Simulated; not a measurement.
# Os16Se16, a composed functional: a self-consistent calculation at fixed positions

Program: an electronic-structure code (development build), plane waves with its own PAW datasets. The cell is disordered. It was generated, and needn't be a real material.

## Input

Lengths are in Å, energies in eV and positions fractional. Keys for the starting density, mixing and convergence are left out.

```yaml
crystal:
  lattice:
    - [9.110701, 1.335449, 0.211871]
    - [-1.30047, 8.905466, 0.631366]
    - [-0.022984, 1.5901, 7.510688]
  atoms:
    - { symbol: Os, position: [0.206153, 0.919023, 0.049385] }
    - { symbol: Os, position: [0.461261, 0.190628, 0.869733] }
    - { symbol: Os, position: [0.003549, 0.986901, 0.64954] }
    - { symbol: Os, position: [0.15599, 0.712061, 0.810718] }
    - { symbol: Os, position: [0.348274, 0.441069, 0.178794] }
    - { symbol: Os, position: [0.849073, 0.69679, 0.772059] }
    - { symbol: Os, position: [0.158723, 0.229079, 0.737326] }
    - { symbol: Os, position: [0.718699, 0.931144, 0.198701] }
    - { symbol: Os, position: [0.66071, 0.958337, 0.829847] }
    - { symbol: Os, position: [0.749721, 0.115097, 0.463529] }
    - { symbol: Os, position: [0.944636, 0.435162, 0.339375] }
    - { symbol: Os, position: [0.360735, 0.963081, 0.706974] }
    - { symbol: Os, position: [0.99681, 0.034542, 0.268524] }
    - { symbol: Os, position: [0.585841, 0.797925, 0.573958] }
    - { symbol: Os, position: [0.647773, 0.422234, 0.257918] }
    - { symbol: Os, position: [0.502632, 0.145797, 0.245345] }
    - { symbol: Se, position: [0.517662, 0.701865, 0.259617] }
    - { symbol: Se, position: [0.160933, 0.228663, 0.391861] }
    - { symbol: Se, position: [0.813186, 0.671848, 0.433046] }
    - { symbol: Se, position: [0.575554, 0.498692, 0.571499] }
    - { symbol: Se, position: [0.010416, 0.40769, 0.00168] }
    - { symbol: Se, position: [0.733822, 0.307308, 0.786362] }
    - { symbol: Se, position: [0.04968, 0.521521, 0.623011] }
    - { symbol: Se, position: [0.221289, 0.210263, 0.077392] }
    - { symbol: Se, position: [0.91374, 0.100213, 0.925939] }
    - { symbol: Se, position: [0.428796, 0.280249, 0.509871] }
    - { symbol: Se, position: [0.94713, 0.766276, 0.122039] }
    - { symbol: Se, position: [0.306604, 0.451359, 0.830781] }
    - { symbol: Se, position: [0.167772, 0.638258, 0.286482] }
    - { symbol: Se, position: [0.335572, 0.660012, 0.531406] }
    - { symbol: Se, position: [0.26811, 0.963169, 0.378479] }
    - { symbol: Se, position: [0.505412, 0.662618, 0.932319] }
kpoints:
  mp_grid: { grid: [2, 2, 3], shift: [0.0, 0.5, 0.5] }
magnetization:
  spin_polarized: false
scf:
  occupations: { method: fermi_dirac }
  lower_state_search: "off"
hamiltonian:
  pseudopotentials: { kind: paw }
  xc: { exchange: r2scan, correlation: pbe }
basis:
  ecutwfc: 500
```

## Result

- Free energy: -269923.8749 eV per cell, -8435.1211 eV per atom (its zero depends on the PAW datasets)
- Energy extrapolated to zero smearing: -269923.3222 eV per cell
- Valence electrons: 512
- k-points at the start of the run: 6
- Spin: not polarised

Electrons near each atom are the smooth valence density's integral over a sphere (radii in Å: Os 1.40, Se 1.40). The spheres may overlap, only waves up to 11 Å⁻¹ are summed, and the values aren't ionic charges.

| Atom | Electrons |
|---|---|
| Os 1 | 14.54 |
| Os 2 | 14.58 |
| Os 3 | 14.47 |
| Os 4 | 14.51 |
| Os 5 | 14.67 |
| Os 6 | 14.39 |
| Os 7 | 14.64 |
| Os 8 | 14.56 |
| Os 9 | 14.41 |
| Os 10 | 14.35 |
| Os 11 | 14.53 |
| Os 12 | 14.47 |
| Os 13 | 14.63 |
| Os 14 | 14.59 |
| Os 15 | 14.43 |
| Os 16 | 14.50 |
| Se 17 | 15.10 |
| Se 18 | 15.27 |
| Se 19 | 15.15 |
| Se 20 | 15.19 |
| Se 21 | 14.95 |
| Se 22 | 14.94 |
| Se 23 | 15.09 |
| Se 24 | 15.38 |
| Se 25 | 15.10 |
| Se 26 | 15.15 |
| Se 27 | 15.04 |
| Se 28 | 15.27 |
| Se 29 | 15.17 |
| Se 30 | 15.21 |
| Se 31 | 15.13 |
| Se 32 | 14.92 |

Long-wave Fourier components of the smooth valence density, as its integral over the cell times exp(-iG·r), in electrons:

| h k l | d, Å | Re | Im |
|---|---|---|---|
| 1 0 0 | 9.198 | 0.14 | -31.7 |
| 0 1 0 | 8.678 | -0.97 | -1.99 |
| 0 0 1 | 7.375 | -18.7 | -3.88 |
| 0 1 1 | 6.577 | 16.0 | -10.4 |
| 1 -1 0 | 6.350 | 31.0 | 9.61 |
| 1 1 0 | 6.275 | -11.5 | 9.79 |
| 1 0 1 | 5.903 | 17.9 | -15.8 |
| 1 0 -1 | 5.616 | 19.6 | -7.31 |
| 1 1 1 | 5.445 | -5.05 | 15.1 |
| 1 -1 -1 | 5.260 | 14.7 | 25.8 |
| 0 1 -1 | 4.987 | 15.4 | -10.3 |
| 2 0 0 | 4.599 | 6.48 | -10.8 |
| 1 -1 1 | 4.462 | -5.50 | -3.46 |
| 0 2 0 | 4.339 | -3.37 | -24.5 |

This state isn't known to be the ground state.
